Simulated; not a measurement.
# KO2, a composed functional: a self-consistent calculation at fixed positions

Program: an electronic-structure code (development build), plane waves with its own PAW datasets. The cell is a known structure type with other elements put in, at an estimated volume. It was generated, and needn't be a real material.

## Input

Lengths are in Å, energies in eV and positions fractional. Keys for the starting density, mixing and convergence are left out.

```yaml
crystal:
  lattice:
    - [2.480423, 3.029198, 0.0]
    - [2.480423, -3.029198, 0.0]
    - [1.235994, 0.0, -3.70472]
  atoms:
    - { symbol: K, position: [0.0, 0.0, 0.0] }
    - { symbol: O, position: [0.476, 0.476, 0.72] }
    - { symbol: O, position: [0.524, 0.524, 0.28] }
kpoints:
  mp_grid: { grid: [3, 3, 3], shift: [0, 0, 0] }
magnetization:
  spin_polarized: false
scf:
  occupations: { method: gaussian, width: 0.2975 }
hamiltonian:
  pseudopotentials: { kind: paw }
  xc: { exchange: pbe, correlation: pbe, exx: { coeff: 0.148 } }
basis:
  ecutwfc: 420
```

## Result

The hybrid ran on the mesh above. Its free energy and density were then corrected to a 5×5×5 mesh, by adding the change that a PBE run showed between the two meshes.

- Free energy: -2667.9420 eV per cell, -889.3140 eV per atom (its zero depends on the PAW datasets)
- Valence electrons: 21
- k-points at the start of the run: 10
- Spin: not polarised

Electrons near each atom are the smooth valence density's integral over a sphere (radii in Å: K 1.40, O 0.95). The spheres may overlap, only waves up to 11 Å⁻¹ are summed, and the values aren't ionic charges.

| Atom | Electrons |
|---|---|
| K 1 | 7.98 |
| O 2 | 5.36 |
| O 3 | 5.36 |

Long-wave Fourier components of the smooth valence density, as the integral over the cell of the density times exp(-iG·r), in electrons:

| h k l | d, Å | Re | Im |
|---|---|---|---|
| 0 1 0 | 3.716 | -3.70 | 0.00 |
| 1 0 0 | 3.716 | -3.70 | 0.00 |
| 0 0 1 | 3.705 | 4.22 | 0.00 |
| 0 1 1 | 3.030 | 8.02 | 0.00 |
| 1 0 1 | 3.030 | 8.02 | 0.00 |
| 1 -1 0 | 3.029 | 13.8 | 0.00 |
| 1 1 0 | 2.353 | 10.4 | 0.00 |
| 1 1 1 | 2.351 | 0.64 | 0.00 |
| 0 1 -1 | 2.347 | 4.04 | 0.00 |
| 1 0 -1 | 2.347 | 4.04 | 0.00 |
| 1 -1 1 | 2.345 | 2.61 | 0.00 |
| 1 -1 -1 | 2.345 | 2.61 | 0.00 |
| 0 2 0 | 1.858 | 7.27 | 0.00 |
| 2 0 0 | 1.858 | 7.27 | 0.00 |

This state isn't known to be the ground state.
